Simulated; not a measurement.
# Mg2Lu2As2, a composed functional: a self-consistent calculation at fixed positions

Program: an electronic-structure code (development build), plane waves with its own PAW datasets. The cell is a known structure type with other elements put in, then strained and with its atoms displaced. It was generated, and needn't be a real material.

## Input

Lengths are in Å, energies in eV and positions fractional. Keys for the starting density, mixing and convergence are left out.

```yaml
crystal:
  lattice:
    - [4.420659, 0.06571, -0.033784]
    - [0.06571, 4.461152, -0.030718]
    - [-0.054535, -0.049586, 7.303583]
  atoms:
    - { symbol: Mg, position: [0.936197, 0.999898, 0.990787] }
    - { symbol: Mg, position: [0.524399, 0.46817, 0.01499] }
    - { symbol: Lu, position: [0.468239, 0.021046, 0.642567] }
    - { symbol: Lu, position: [0.019621, 0.473524, 0.402034] }
    - { symbol: As, position: [0.420039, 0.073445, 0.22039] }
    - { symbol: As, position: [0.107851, 0.595394, 0.796206] }
kpoints:
  mp_grid: { grid: [2, 2, 2], shift: [0, 0, 0] }
magnetization:
  spin_polarized: false
scf:
  occupations: { method: fermi_dirac, width: 0.0823 }
hamiltonian:
  pseudopotentials: { kind: paw }
  xc: { exchange: pbesol, correlation: pbesol, exx: { coeff: 0.236 } }
basis:
  ecutwfc: 420
```

## Result

The hybrid ran on the mesh above. Its free energy and density were then corrected to a 4×4×3 mesh, by adding the change that a PBEsol run showed between the two meshes.

- Free energy: -42766.3950 eV per cell, -7127.7325 eV per atom (its zero depends on the PAW datasets)
- Valence electrons: 100
- k-points at the start of the run: 8
- Spin: not polarised

Electrons near each atom are the smooth valence density's integral over a sphere (radii in Å: Mg 1.40, Lu 1.40, As 1.40). The spheres may overlap, only waves up to 11 Å⁻¹ are summed, and the values aren't ionic charges.

| Atom | Electrons |
|---|---|
| Mg 1 | 9.10 |
| Mg 2 | 9.16 |
| Lu 3 | 22.75 |
| Lu 4 | 22.71 |
| As 5 | 14.12 |
| As 6 | 14.22 |

Long-wave Fourier components of the smooth valence density, as its integral over the cell times exp(-iG·r), in electrons:

| h k l | d, Å | Re | Im |
|---|---|---|---|
| 0 0 1 | 7.303 | -8.33 | 4.04 |
| 0 1 0 | 4.459 | 1.17 | -6.31 |
| 1 0 0 | 4.419 | -1.55 | -15.8 |
| 0 1 -1 | 3.829 | 14.4 | -4.11 |
| 1 0 -1 | 3.806 | -6.66 | 11.5 |
| 0 1 1 | 3.784 | -8.44 | 11.2 |
| 1 0 1 | 3.756 | -0.61 | -0.57 |
| 0 0 2 | 3.651 | -2.53 | 0.93 |
| 1 1 0 | 3.186 | -34.8 | 10.9 |
| 1 -1 0 | 3.094 | -35.9 | -8.06 |
| 1 1 -1 | 2.942 | 44.2 | 3.73 |
| 1 1 1 | 2.899 | 25.7 | 10.4 |
| 1 -1 -1 | 2.850 | 33.6 | 5.77 |
| 1 -1 1 | 2.847 | 29.7 | -8.71 |

This state isn't known to be the ground state.
